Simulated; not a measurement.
# CrO2H, PBE with spin-orbit coupling: a self-consistent calculation at fixed positions

Program: an electronic-structure code (development build), plane waves with its own PAW datasets. The cell matches entry 9012133 of the Crystallography Open Database, at 1.048 times its volume per atom.

## Input

Lengths are in Å, energies in eV and positions fractional. Keys for the starting density, mixing and convergence are left out.

```yaml
crystal:
  lattice:
    - [3.031507, 0.0, 0.0]
    - [-1.515754, 2.625366, 0.0]
    - [0.0, -1.750241, 4.563337]
  atoms:
    - { symbol: Cr, position: [0.0, 0.0, 0.0], spin: 3, spin_axis: [0.0, -0.35811, 0.93368] }
    - { symbol: O, position: [0.6, 0.2, 0.8] }
    - { symbol: O, position: [0.4091, 0.8182, 0.2273] }
    - { symbol: H, position: [0.4868, 0.9736, 0.4604] }
kpoints:
  mp_grid: { grid: [7, 7, 4], shift: [0.0, 0.5, 0.5] }
magnetization:
  noncollinear: true
  spin_orbit: true
scf:
  occupations: { method: fermi_dirac }
hamiltonian:
  pseudopotentials: { kind: paw_fr }
  xc: pbe
basis:
  ecutwfc: 420
```

## Result

- Free energy: -4530.1108 eV per cell, -1132.5277 eV per atom (its zero depends on the PAW datasets)
- Energy extrapolated to zero smearing: -4530.1108 eV per cell
- Valence electrons: 27
- k-points at the start of the run: 98
- Spin: spinor wavefunctions
- Total spin moment of the cell: about (0.0, -1.1, 2.8) μB

Electrons near each atom are the smooth valence density's integral over a sphere (radii in Å: Cr 1.40, O 0.95, H 0.66). The spheres may overlap, only waves up to 11 Å⁻¹ are summed, and the values aren't ionic charges. The spin moments are the program's own, under a smooth weight round each atom that overlaps its neighbours', so an atom can show some of a neighbour's spin and they needn't add up to the total.

| Atom | Electrons | Spin moment (x, y, z), μB |
|---|---|---|
| Cr 1 | 14.00 | 0.00, -0.94, 2.45 |
| O 2 | 5.74 | 0.00, -0.14, 0.37 |
| O 3 | 5.86 | 0.00, -0.12, 0.30 |
| H 4 | 0.85 | 0.00, -0.02, 0.05 |

Long-wave Fourier components of the smooth valence density, as the integral over the cell of the density times exp(-iG·r), in electrons:

| h k l | d, Å | Re | Im |
|---|---|---|---|
| 0 0 1 | 4.563 | 13.1 | -0.36 |
| 0 1 -1 | 2.578 | 1.31 | -0.17 |
| 1 -1 0 | 2.578 | 1.31 | -0.17 |
| 1 0 0 | 2.578 | 1.31 | 0.17 |
| 0 1 0 | 2.451 | 11.2 | -0.10 |
| 1 0 -1 | 2.451 | 11.2 | 0.10 |
| 1 -1 1 | 2.451 | 11.2 | -0.10 |
| 0 0 2 | 2.282 | 1.56 | 1.26 |
| 0 1 -2 | 2.083 | 2.58 | -0.68 |
| 1 -1 -1 | 2.083 | 2.58 | -0.68 |
| 1 0 1 | 2.083 | 2.58 | 0.68 |
| 0 1 1 | 1.895 | 11.5 | -0.94 |
| 1 0 -2 | 1.895 | 11.5 | 0.94 |
| 1 -1 2 | 1.895 | 11.5 | -0.94 |

This state isn't known to be the ground state.
